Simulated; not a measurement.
# Pd4Lu4Pb2, RPBE: a self-consistent calculation at fixed positions

Program: an electronic-structure code (development build), plane waves with its own PAW datasets. The cell is strained, with displaced atoms. It was generated, and needn't be a real material.

## Input

Lengths are in Å, energies in eV and positions fractional. Keys for the starting density, mixing and convergence are left out.

```yaml
crystal:
  lattice:
    - [7.625492, -0.002531, -0.000714]
    - [-0.002531, 7.624267, 0.000682]
    - [-0.00033, 0.000316, 3.526773]
  atoms:
    - { symbol: Pd, position: [0.3577, 0.861697, 0.993601] }
    - { symbol: Pd, position: [0.125742, 0.368422, 0.977933] }
    - { symbol: Pd, position: [0.637746, 0.11715, 0.983148] }
    - { symbol: Pd, position: [0.874303, 0.632475, 0.026965] }
    - { symbol: Lu, position: [0.176615, 0.678938, 0.495443] }
    - { symbol: Lu, position: [0.33898, 0.160187, 0.47283] }
    - { symbol: Lu, position: [0.836103, 0.330196, 0.52396] }
    - { symbol: Lu, position: [0.670884, 0.836572, 0.510032] }
    - { symbol: Pb, position: [0.996637, 0.996879, 0.011411] }
    - { symbol: Pb, position: [0.502298, 0.507159, 0.992019] }
kpoints:
  mp_grid: { grid: [3, 3, 5], shift: [0.0, 0.0, 0.0] }
magnetization:
  spin_polarized: false
scf:
  occupations: { method: gaussian, width: 0.157 }
  lower_state_search: "off"
hamiltonian:
  pseudopotentials: { kind: paw }
  xc: rpbe
basis:
  ecutwfc: 420
```

## Result

- Free energy: -110751.0983 eV per cell, -11075.1098 eV per atom (its zero depends on the PAW datasets)
- Energy extrapolated to zero smearing: -110751.0453 eV per cell
- Valence electrons: 200
- k-points at the start of the run: 23
- Spin: not polarised

Electrons near each atom are the smooth valence density's integral over a sphere (radii in Å: Pd 1.40, Lu 1.40, Pb 1.40). The spheres may overlap, only waves up to 11 Å⁻¹ are summed, and the values aren't ionic charges.

| Atom | Electrons |
|---|---|
| Pd 1 | 17.54 |
| Pd 2 | 17.42 |
| Pd 3 | 17.48 |
| Pd 4 | 17.44 |
| Lu 5 | 23.02 |
| Lu 6 | 22.92 |
| Lu 7 | 22.95 |
| Lu 8 | 22.98 |
| Pb 9 | 12.19 |
| Pb 10 | 12.14 |

Long-wave Fourier components of the smooth valence density, as its integral over the cell times exp(-iG·r), in electrons:

| h k l | d, Å | Re | Im |
|---|---|---|---|
| 1 0 0 | 7.625 | 1.14 | -0.03 |
| 0 1 0 | 7.624 | 3.82 | 3.29 |
| 1 -1 0 | 5.393 | -30.2 | 1.65 |
| 1 1 0 | 5.390 | -24.5 | -0.60 |
| 2 0 0 | 3.813 | -26.6 | 2.79 |
| 0 2 0 | 3.812 | -24.6 | 0.36 |
| 0 0 1 | 3.527 | -4.85 | 1.61 |
| 2 -1 0 | 3.411 | -21.4 | 3.18 |
| 1 -2 0 | 3.411 | 13.9 | -0.22 |
| 2 1 0 | 3.409 | 14.0 | -5.77 |
| 1 2 0 | 3.409 | -19.9 | 8.06 |
| 1 0 -1 | 3.201 | 6.50 | 0.26 |
| 0 1 1 | 3.201 | 0.73 | -0.90 |
| 1 0 1 | 3.201 | -1.95 | -0.11 |

This state isn't known to be the ground state.
